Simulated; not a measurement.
# Re2, PBE: a self-consistent calculation at fixed positions

Program: an electronic-structure code (development build), plane waves with its own PAW datasets. The cell is a known structure type with other elements put in, then strained and with its atoms displaced. It was generated, and needn't be a real material.

## Input

Lengths are in Å, energies in eV and positions fractional. Keys for the starting density, mixing and convergence are left out.

```yaml
crystal:
  lattice:
    - [2.874814, -0.013807, 0.020286]
    - [-1.449364, 2.474883, -0.031778]
    - [0.031739, -0.039085, 4.499276]
  atoms:
    - { symbol: Re, position: [0.311386, 0.64358, 0.239534] }
    - { symbol: Re, position: [0.669919, 0.313488, 0.731233] }
kpoints:
  mp_grid: { grid: [7, 7, 4], shift: [0.0, 0.0, 0.0] }
magnetization:
  spin_polarized: false
scf:
  occupations: { method: fermi_dirac, width: 0.0774 }
  lower_state_search: "off"
hamiltonian:
  pseudopotentials: { kind: paw }
  xc: pbe
basis:
  ecutwfc: 420
```

## Result

- Free energy: -21735.9949 eV per cell, -10867.9975 eV per atom (its zero depends on the PAW datasets)
- Energy extrapolated to zero smearing: -21735.9737 eV per cell
- Valence electrons: 30
- k-points at the start of the run: 99
- Spin: not polarised

Electrons near each atom are the smooth valence density's integral over a sphere (radii in Å: Re 1.40). The spheres may overlap, only waves up to 11 Å⁻¹ are summed, and the values aren't ionic charges.

| Atom | Electrons |
|---|---|
| Re 1 | 13.73 |
| Re 2 | 13.73 |

Long-wave Fourier components of the smooth valence density, as its integral over the cell times exp(-iG·r), in electrons:

| h k l | d, Å | Re | Im |
|---|---|---|---|
| 0 0 1 | 4.498 | -0.60 | -0.05 |
| 1 -1 0 | 2.494 | -7.24 | 0.55 |
| 1 0 0 | 2.474 | -5.49 | -0.32 |
| 0 1 0 | 2.468 | -6.44 | -0.87 |
| 0 0 2 | 2.249 | -10.8 | -2.01 |
| 1 -1 1 | 2.201 | 9.05 | 0.14 |
| 0 1 -1 | 2.179 | -8.89 | -0.38 |
| 1 0 1 | 2.171 | -9.18 | -1.39 |
| 1 0 -1 | 2.165 | 9.48 | -0.31 |
| 1 -1 -1 | 2.162 | -8.30 | 1.41 |
| 0 1 1 | 2.148 | 8.72 | 2.01 |
| 1 -1 2 | 1.688 | 3.20 | 0.35 |
| 0 1 -2 | 1.677 | 3.40 | -0.17 |
| 1 0 2 | 1.667 | 2.82 | 0.70 |

This state isn't known to be the ground state.
